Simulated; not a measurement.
# Ca2Cl2F2Bi2O2I2, r2SCAN: a self-consistent calculation at fixed positions

Program: an electronic-structure code (development build), plane waves with its own PAW datasets. The cell is a stack of two films. It was generated, and needn't be a real material.

## Input

Lengths are in Å, energies in eV and positions fractional. Keys for the starting density, mixing and convergence are left out.

```yaml
crystal:
  lattice:
    - [3.908375, -0.04254, -0.094417]
    - [-0.04254, 4.132177, 0.046847]
    - [-0.399668, 0.198304, 16.541361]
  atoms:
    - { symbol: Ca, position: [0.895373, 0.744527, 0.271331] }
    - { symbol: Ca, position: [0.407965, 0.243721, 0.130753] }
    - { symbol: Cl, position: [0.884249, 0.74145, 0.059002] }
    - { symbol: Cl, position: [0.425508, 0.21399, 0.348172] }
    - { symbol: F, position: [0.384759, 0.740868, 0.193202] }
    - { symbol: F, position: [0.931064, 0.270994, 0.19723] }
    - { symbol: Bi, position: [0.933139, 0.69323, 0.445916] }
    - { symbol: Bi, position: [0.485996, 0.182068, 0.857358] }
    - { symbol: O, position: [0.963037, 0.170418, 0.941025] }
    - { symbol: O, position: [0.451394, 0.722989, 0.931336] }
    - { symbol: I, position: [0.975033, 0.684156, 0.746023] }
    - { symbol: I, position: [0.450675, 0.198285, 0.566097] }
kpoints:
  mp_grid: { grid: [5, 4, 1], shift: [0.0, 0.0, 0.5] }
magnetization:
  spin_polarized: false
scf:
  occupations: { method: fermi_dirac, width: 0.0187 }
  lower_state_search: "off"
hamiltonian:
  pseudopotentials: { kind: paw }
  xc: r2scan
basis:
  ecutwfc: 500
```

## Result

- Free energy: -48451.3277 eV per cell, -4037.6106 eV per atom (its zero depends on the PAW datasets)
- Energy extrapolated to zero smearing: -48451.3179 eV per cell
- Valence electrons: 124
- k-points at the start of the run: 11
- Spin: not polarised

Electrons near each atom are the smooth valence density's integral over a sphere (radii in Å: Ca 1.40, Cl 1.28, F 0.96, Bi 1.40, O 0.95, I 1.40). The spheres may overlap, only waves up to 11 Å⁻¹ are summed, and the values aren't ionic charges.

| Atom | Electrons |
|---|---|
| Ca 1 | 8.48 |
| Ca 2 | 8.43 |
| Cl 3 | 6.18 |
| Cl 4 | 6.24 |
| F 5 | 6.77 |
| F 6 | 6.78 |
| Bi 7 | 12.69 |
| Bi 8 | 12.55 |
| O 9 | 5.39 |
| O 10 | 5.39 |
| I 11 | 15.10 |
| I 12 | 14.96 |

Long-wave Fourier components of the smooth valence density, as its integral over the cell times exp(-iG·r), in electrons:

| h k l | d, Å | Re | Im |
|---|---|---|---|
| 0 0 1 | 16.524 | 3.17 | -3.26 |
| 0 0 2 | 8.262 | -6.58 | 3.99 |
| 0 0 3 | 5.508 | -22.7 | 6.88 |
| 0 0 4 | 4.131 | 2.22 | 6.35 |
| 0 1 0 | 4.131 | 0.75 | 1.06 |
| 0 1 1 | 4.029 | 5.70 | -0.08 |
| 0 1 -1 | 3.986 | 0.01 | -3.77 |
| 1 0 0 | 3.904 | -0.01 | 0.98 |
| 1 0 -1 | 3.841 | -3.82 | 2.62 |
| 1 0 1 | 3.760 | -1.31 | -4.09 |
| 0 1 2 | 3.728 | -0.87 | -8.79 |
| 0 1 -2 | 3.662 | 12.1 | -12.0 |
| 1 0 -2 | 3.597 | -6.06 | -4.84 |
| 1 0 2 | 3.466 | -16.6 | 2.99 |

This state isn't known to be the ground state.
